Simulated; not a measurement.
# F4P2N2, PBE: a self-consistent calculation at fixed positions

Program: an electronic-structure code (development build), plane waves with its own PAW datasets. The cell matches entry 4344111 of the Crystallography Open Database, at 1.049 times its volume per atom.

## Input

Lengths are in Å, energies in eV and positions fractional. Keys for the starting density, mixing and convergence are left out.

```yaml
crystal:
  lattice:
    - [4.415194, 2.733458, 0.0]
    - [4.415194, -2.733458, 0.0]
    - [0.0, 0.0, -4.938514]
  atoms:
    - { symbol: F, position: [0.424, 0.826, 0.932], spin: 0.125 }
    - { symbol: F, position: [0.576, 0.174, 0.432], spin: 0.125 }
    - { symbol: F, position: [0.174, 0.576, 0.932], spin: 0.125 }
    - { symbol: F, position: [0.826, 0.424, 0.432], spin: 0.125 }
    - { symbol: P, position: [0.129, 0.871, 0.0], spin: 0.125 }
    - { symbol: P, position: [0.871, 0.129, 0.5], spin: 0.125 }
    - { symbol: "N", position: [0.915, 0.085, 0.797], spin: 0.125 }
    - { symbol: "N", position: [0.085, 0.915, 0.297], spin: 0.125 }
kpoints:
  mp_grid: { grid: [4, 4, 4], shift: [0.0, 0.0, 0.0] }
magnetization:
  spin_polarized: true
scf:
  occupations: { method: fermi_dirac, width: 0.0298 }
hamiltonian:
  pseudopotentials: { kind: paw }
  xc: pbe
basis:
  ecutwfc: 420
total_charge: 1.0
```

## Result

- Free energy: -5515.0609 eV per cell, -689.3826 eV per atom (its zero depends on the PAW datasets)
- Energy extrapolated to zero smearing: -5515.0573 eV per cell
- Valence electrons: 47
- k-points at the start of the run: 21
- Spin: collinear
- Total spin moment of the cell: about 1.0 μB

Electrons near each atom are the smooth valence density's integral over a sphere (radii in Å: F 0.96, P 1.39, N 1.02). The spheres may overlap, only waves up to 11 Å⁻¹ are summed, and the values aren't ionic charges. The spin moments are the program's own, from other spheres that don't overlap.

| Atom | Electrons | Spin moment, μB |
|---|---|---|
| F 1 | 6.86 | 0.03 |
| F 2 | 6.86 | 0.03 |
| F 3 | 6.86 | 0.03 |
| F 4 | 6.86 | 0.03 |
| P 5 | 10.52 | 0.00 |
| P 6 | 10.52 | 0.00 |
| N 7 | 5.45 | 0.24 |
| N 8 | 5.45 | 0.24 |

Long-wave Fourier components of the smooth valence density, as its integral over the cell times exp(-iG·r), in electrons:

| h k l | d, Å | Re | Im |
|---|---|---|---|
| 0 1 0 | 4.648 | 5.91 | 0.00 |
| 1 0 0 | 4.648 | 5.91 | 0.00 |
| 1 1 0 | 4.415 | 13.9 | 0.00 |
| 0 1 1 | 3.385 | -2.72 | 15.6 |
| 0 1 -1 | 3.385 | 2.72 | 15.6 |
| 1 0 1 | 3.385 | 2.72 | -15.6 |
| 1 0 -1 | 3.385 | -2.72 | -15.6 |
| 1 -1 0 | 2.733 | -13.8 | 0.00 |
| 1 2 0 | 2.592 | 11.1 | 0.00 |
| 2 1 0 | 2.592 | 11.1 | 0.00 |
| 0 0 2 | 2.469 | 9.50 | 17.6 |
| 1 -1 1 | 2.392 | -9.06 | 9.45 |
| 1 -1 -1 | 2.392 | 9.06 | 9.45 |
| 0 2 0 | 2.324 | 2.70 | 0.00 |

This state isn't known to be the ground state.
